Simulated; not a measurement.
# Cr2O4, PBE: a self-consistent calculation at fixed positions

Program: an electronic-structure code (development build), plane waves with its own PAW datasets. The cell is a known structure type with other elements put in, then strained and with its atoms displaced. It was generated, and needn't be a real material.

## Input

Lengths are in Å, energies in eV and positions fractional. Keys for the starting density, mixing and convergence are left out.

```yaml
crystal:
  lattice:
    - [4.398312, -0.001563, -0.020675]
    - [-0.001563, 4.474987, 0.02599]
    - [-0.013502, 0.016974, 2.928026]
  atoms:
    - { symbol: Cr, position: [0.981361, 0.023669, 0.961336], spin: 3, spin_axis: [0.44475, 0.00505, 0.89564] }
    - { symbol: Cr, position: [0.494037, 0.519026, 0.519613], spin: 3, spin_axis: [0.44966, -0.00533, -0.89318] }
    - { symbol: O, position: [0.342313, 0.310568, 0.972758] }
    - { symbol: O, position: [0.182406, 0.79356, 0.49639] }
    - { symbol: O, position: [0.714532, 0.692303, 0.011534] }
    - { symbol: O, position: [0.817893, 0.2141, 0.541042] }
kpoints:
  mp_grid: { grid: [4, 4, 6], shift: [0.5, 0.0, 0.0] }
magnetization:
  noncollinear: true
  spin_orbit: false
scf:
  occupations: { method: gaussian, width: 0.217 }
hamiltonian:
  pseudopotentials: { kind: paw }
  xc: pbe
basis:
  ecutwfc: 420
```

## Result

- Free energy: -9025.9530 eV per cell, -1504.3255 eV per atom (its zero depends on the PAW datasets)
- Energy extrapolated to zero smearing: -9025.9245 eV per cell
- Valence electrons: 52
- k-points at the start of the run: 48
- Spin: spinor wavefunctions
- Total spin moment of the cell: about (4.0, 0.0, 0.1) μB

Electrons near each atom are the smooth valence density's integral over a sphere (radii in Å: Cr 1.40, O 0.95). The spheres may overlap, only waves up to 11 Å⁻¹ are summed, and the values aren't ionic charges. The spin moments are the program's own, under a smooth weight round each atom that overlaps its neighbours', so an atom can show some of a neighbour's spin and they needn't add up to the total.

| Atom | Electrons | Spin moment (x, y, z), μB |
|---|---|---|
| Cr 1 | 14.84 | 1.90, 0.00, 0.04 |
| Cr 2 | 14.93 | 1.82, 0.00, 0.03 |
| O 3 | 5.75 | 0.32, 0.00, 0.01 |
| O 4 | 5.71 | 0.27, 0.00, 0.01 |
| O 5 | 5.74 | 0.30, 0.00, 0.01 |
| O 6 | 5.82 | 0.37, 0.00, 0.01 |

Long-wave Fourier components of the smooth valence density, as its integral over the cell times exp(-iG·r), in electrons:

| h k l | d, Å | Re | Im |
|---|---|---|---|
| 0 1 0 | 4.475 | -1.27 | -0.30 |
| 1 0 0 | 4.398 | 0.22 | 1.58 |
| 1 -1 0 | 3.138 | 20.3 | 2.27 |
| 1 1 0 | 3.136 | 21.4 | -0.06 |
| 0 0 1 | 2.928 | -0.10 | 4.79 |
| 0 1 1 | 2.463 | 13.0 | -1.11 |
| 1 0 -1 | 2.448 | 9.90 | 0.89 |
| 0 1 -1 | 2.437 | 8.75 | -3.05 |
| 1 0 1 | 2.427 | 9.15 | 2.88 |
| 0 2 0 | 2.237 | 3.07 | -3.54 |
| 2 0 0 | 2.199 | 5.43 | 3.93 |
| 1 -1 -1 | 2.157 | 12.4 | -2.45 |
| 1 1 1 | 2.142 | -11.4 | 4.59 |
| 1 1 -1 | 2.138 | -10.8 | -1.87 |

This state isn't known to be the ground state.
